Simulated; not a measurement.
# Cd12Lu4, a composed functional: a self-consistent calculation at fixed positions

Program: an electronic-structure code (development build), plane waves with its own PAW datasets. The cell is a slab in vacuum. It was generated, and needn't be a real material.

## Input

Lengths are in Å, energies in eV and positions fractional. Keys for the starting density, mixing and convergence are left out.

```yaml
crystal:
  lattice:
    - [6.301099, 0.0, 0.0]
    - [-2.316346, 7.543189, 0.0]
    - [0.0, 0.0, 23.45177412]
  atoms:
    - { symbol: Cd, position: [0.056242, 0.193153, 0.38394015] }
    - { symbol: Cd, position: [0.97588, 0.823205, 0.55171725] }
    - { symbol: Cd, position: [0.829452, 0.620212, 0.36244593] }
    - { symbol: Cd, position: [0.739289, 0.255202, 0.53975764] }
    - { symbol: Cd, position: [0.220627, 0.84175, 0.42610507] }
    - { symbol: Cd, position: [0.123767, 0.518242, 0.58289544] }
    - { symbol: Cd, position: [0.597145, 0.504139, 0.46892307] }
    - { symbol: Cd, position: [0.422336, 0.131052, 0.63755407] }
    - { symbol: Lu, position: [0.587793, 0.186279, 0.39772399] }
    - { symbol: Lu, position: [0.418615, 0.816328, 0.56383971] }
    - { symbol: Lu, position: [0.344439, 0.582269, 0.36484392] }
    - { symbol: Lu, position: [0.201179, 0.190944, 0.51215283] }
    - { symbol: Cd, position: [0.061107, 0.481931, 0.47974022] }
    - { symbol: Cd, position: [0.913864, 0.090898, 0.62761952] }
    - { symbol: Cd, position: [0.652328, 0.842324, 0.44773936] }
    - { symbol: Cd, position: [0.633958, 0.50083, 0.60035643] }
kpoints:
  mp_grid: { grid: [3, 3, 1], shift: [0.5, 0.5, 0.0] }
magnetization:
  spin_polarized: false
scf:
  occupations: { method: gaussian, width: 0.0186 }
  lower_state_search: "off"
hamiltonian:
  pseudopotentials: { kind: paw }
  xc: { exchange: { slater: 0.16, rpw86: 0.84 }, correlation: vwn5 }
efield:
  axis: 3
  dipole_correction: true
  amplitude: 0.108
basis:
  ecutwfc: 420
```

## Result

- Free energy: -159112.7234 eV per cell, -9944.5452 eV per atom (its zero depends on the PAW datasets)
- Energy extrapolated to zero smearing: -159112.7213 eV per cell
- Valence electrons: 340
- k-points at the start of the run: 5
- Spin: not polarised

Electrons near each atom are the smooth valence density's integral over a sphere (radii in Å: Cd 1.40, Lu 1.40). The spheres may overlap, only waves up to 11 Å⁻¹ are summed, and the values aren't ionic charges.

| Atom | Electrons |
|---|---|
| Cd 1 | 18.80 |
| Cd 2 | 18.90 |
| Cd 3 | 18.78 |
| Cd 4 | 18.98 |
| Cd 5 | 18.90 |
| Cd 6 | 19.05 |
| Cd 7 | 18.97 |
| Cd 8 | 18.73 |
| Lu 9 | 22.76 |
| Lu 10 | 22.92 |
| Lu 11 | 22.82 |
| Lu 12 | 22.87 |
| Cd 13 | 19.06 |
| Cd 14 | 18.71 |
| Cd 15 | 18.92 |
| Cd 16 | 18.80 |

Long-wave Fourier components of the smooth valence density, as its integral over the cell times exp(-iG·r), in electrons:

| h k l | d, Å | Re | Im |
|---|---|---|---|
| 0 0 1 | 23.452 | -285 | -9.73 |
| 0 0 2 | 11.726 | 152 | 9.47 |
| 0 0 3 | 7.817 | -12.1 | 2.73 |
| 0 1 0 | 7.543 | -18.2 | -8.76 |
| 0 1 1 | 7.181 | 30.2 | 26.3 |
| 0 1 -1 | 7.181 | 0.80 | -15.8 |
| 0 1 2 | 6.344 | -25.1 | -19.6 |
| 0 1 -2 | 6.344 | 6.48 | 24.6 |
| 1 0 0 | 6.024 | -6.71 | -6.61 |
| 0 0 4 | 5.863 | -69.6 | -19.6 |
| 1 0 1 | 5.834 | 1.47 | 8.25 |
| 1 0 -1 | 5.834 | 5.86 | 4.24 |
| 1 -1 0 | 5.572 | -9.06 | 0.35 |
| 0 1 3 | 5.428 | 6.72 | -6.49 |

This state isn't known to be the ground state.
